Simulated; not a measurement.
# SbMn2Na3O6, PBE: a self-consistent calculation at fixed positions

Program: an electronic-structure code (development build), plane waves with its own PAW datasets. The cell is strained, with displaced atoms. It was generated, and needn't be a real material.

## Input

Lengths are in Å, energies in eV and positions fractional. Keys for the starting density, mixing and convergence are left out.

```yaml
crystal:
  lattice:
    - [2.633089, 4.73961, 0.042226]
    - [2.737251, -4.799905, -0.102231]
    - [1.87648, -0.102659, -5.460913]
  atoms:
    - { symbol: Sb, position: [0.027754, 0.001267, 0.976915] }
    - { symbol: Mn, position: [0.699985, 0.368188, 0.988694] }
    - { symbol: Mn, position: [0.322538, 0.650035, 0.023238] }
    - { symbol: Na, position: [0.518093, 0.493347, 0.493271] }
    - { symbol: Na, position: [0.838862, 0.150252, 0.505948] }
    - { symbol: Na, position: [0.134468, 0.793535, 0.530886] }
    - { symbol: O, position: [0.595994, 0.898235, 0.200146] }
    - { symbol: O, position: [0.032551, 0.347252, 0.784295] }
    - { symbol: O, position: [0.350058, 0.039303, 0.788198] }
    - { symbol: O, position: [0.927226, 0.632593, 0.186291] }
    - { symbol: O, position: [0.730635, 0.731856, 0.79583] }
    - { symbol: O, position: [0.256891, 0.231616, 0.181594] }
kpoints:
  mp_grid: { grid: [4, 4, 4], shift: [0.0, 0.5, 0.5] }
magnetization:
  spin_polarized: false
scf:
  occupations: { method: fermi_dirac }
  lower_state_search: "off"
hamiltonian:
  pseudopotentials: { kind: paw }
  xc: pbe
basis:
  ecutwfc: 420
```

## Result

- Free energy: -22144.6135 eV per cell, -1845.3845 eV per atom (its zero depends on the PAW datasets)
- Energy extrapolated to zero smearing: -22144.4373 eV per cell
- Valence electrons: 108
- k-points at the start of the run: 32
- Spin: not polarised

Electrons near each atom are the smooth valence density's integral over a sphere (radii in Å: Sb 1.40, Mn 1.40, Na 1.40, O 0.95). The spheres may overlap, only waves up to 11 Å⁻¹ are summed, and the values aren't ionic charges.

| Atom | Electrons |
|---|---|
| Sb 1 | 14.22 |
| Mn 2 | 14.62 |
| Mn 3 | 14.52 |
| Na 4 | 8.47 |
| Na 5 | 8.46 |
| Na 6 | 8.50 |
| O 7 | 5.62 |
| O 8 | 5.70 |
| O 9 | 5.80 |
| O 10 | 5.77 |
| O 11 | 5.69 |
| O 12 | 5.70 |

Long-wave Fourier components of the smooth valence density, as its integral over the cell times exp(-iG·r), in electrons:

| h k l | d, Å | Re | Im |
|---|---|---|---|
| 0 0 1 | 5.438 | 24.8 | 2.97 |
| 1 -1 0 | 4.767 | 3.11 | -3.17 |
| 0 1 0 | 4.489 | -2.76 | 3.17 |
| 1 0 0 | 4.449 | 4.82 | 0.31 |
| 0 1 1 | 4.155 | 0.28 | 3.55 |
| 1 0 1 | 4.045 | -0.20 | 1.97 |
| 1 -1 -1 | 3.639 | -2.88 | -2.08 |
| 1 -1 1 | 3.533 | 2.41 | -1.97 |
| 1 0 -1 | 3.049 | 0.89 | -6.69 |
| 0 1 -1 | 3.030 | -5.57 | -2.10 |
| 0 1 2 | 2.733 | -1.98 | 1.60 |
| 0 0 2 | 2.719 | 25.0 | -4.16 |
| 1 -2 0 | 2.705 | 5.55 | 3.88 |
| 1 0 2 | 2.679 | -4.95 | 1.40 |

This state isn't known to be the ground state.
